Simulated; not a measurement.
# Ni4IrMg, a composed functional: a self-consistent calculation at fixed positions

Program: an electronic-structure code (development build), plane waves with its own PAW datasets. The cell is a known structure type with other elements put in, at an estimated volume. It was generated, and needn't be a real material.

## Input

Lengths are in Å, energies in eV and positions fractional. Keys for the starting density, mixing and convergence are left out.

```yaml
crystal:
  lattice:
    - [0.0, 3.242615, 3.242615]
    - [3.242615, 0.0, 3.242615]
    - [3.242615, 3.242615, 0.0]
  atoms:
    - { symbol: Ni, position: [0.625, 0.625, 0.625] }
    - { symbol: Ni, position: [0.125, 0.625, 0.625] }
    - { symbol: Ni, position: [0.625, 0.625, 0.125] }
    - { symbol: Ni, position: [0.625, 0.125, 0.625] }
    - { symbol: Ir, position: [0.0, 0.0, 0.0] }
    - { symbol: Mg, position: [0.25, 0.25, 0.25] }
kpoints:
  mp_grid: { grid: [5, 5, 5], shift: [0.0, 0.0, 0.0] }
magnetization:
  spin_polarized: false
scf:
  occupations: { method: methfessel_paxton, width: 0.0174 }
  lower_state_search: "off"
hamiltonian:
  pseudopotentials: { kind: paw }
  xc: { exchange: { slater: 0.51, rpw86: 0.49 }, correlation: pbe }
basis:
  ecutwfc: 420
```

## Result

- Free energy: -36914.6840 eV per cell, -6152.4473 eV per atom (its zero depends on the PAW datasets)
- Energy extrapolated to zero smearing: -36914.6838 eV per cell
- Valence electrons: 99
- k-points at the start of the run: 10
- Spin: not polarised

Electrons near each atom are the smooth valence density's integral over a sphere (radii in Å: Ni 1.38, Ir 1.40, Mg 1.40). The spheres may overlap, only waves up to 11 Å⁻¹ are summed, and the values aren't ionic charges.

| Atom | Electrons |
|---|---|
| Ni 1 | 18.24 |
| Ni 2 | 18.24 |
| Ni 3 | 18.24 |
| Ni 4 | 18.24 |
| Ir 5 | 16.11 |
| Mg 6 | 9.58 |

Long-wave Fourier components of the smooth valence density, as its integral over the cell times exp(-iG·r), in electrons:

| h k l | d, Å | Re | Im |
|---|---|---|---|
| 0 0 1 | 3.744 | -9.16 | 13.2 |
| 0 1 0 | 3.744 | -9.16 | 13.2 |
| 1 0 0 | 3.744 | -9.16 | 13.2 |
| 1 1 1 | 3.744 | -9.16 | -13.2 |
| 0 1 1 | 3.243 | 3.28 | 0.00 |
| 1 0 1 | 3.243 | 3.28 | 0.00 |
| 1 1 0 | 3.243 | 3.28 | 0.00 |
| 0 1 -1 | 2.293 | 13.3 | 0.00 |
| 1 0 -1 | 2.293 | 13.3 | 0.00 |
| 1 1 2 | 2.293 | 13.3 | 0.00 |
| 1 2 1 | 2.293 | 13.3 | 0.00 |
| 1 -1 0 | 2.293 | 13.3 | 0.00 |
| 2 1 1 | 2.293 | 13.3 | 0.00 |
| 0 1 2 | 1.955 | 19.8 | 20.1 |

This state isn't known to be the ground state.
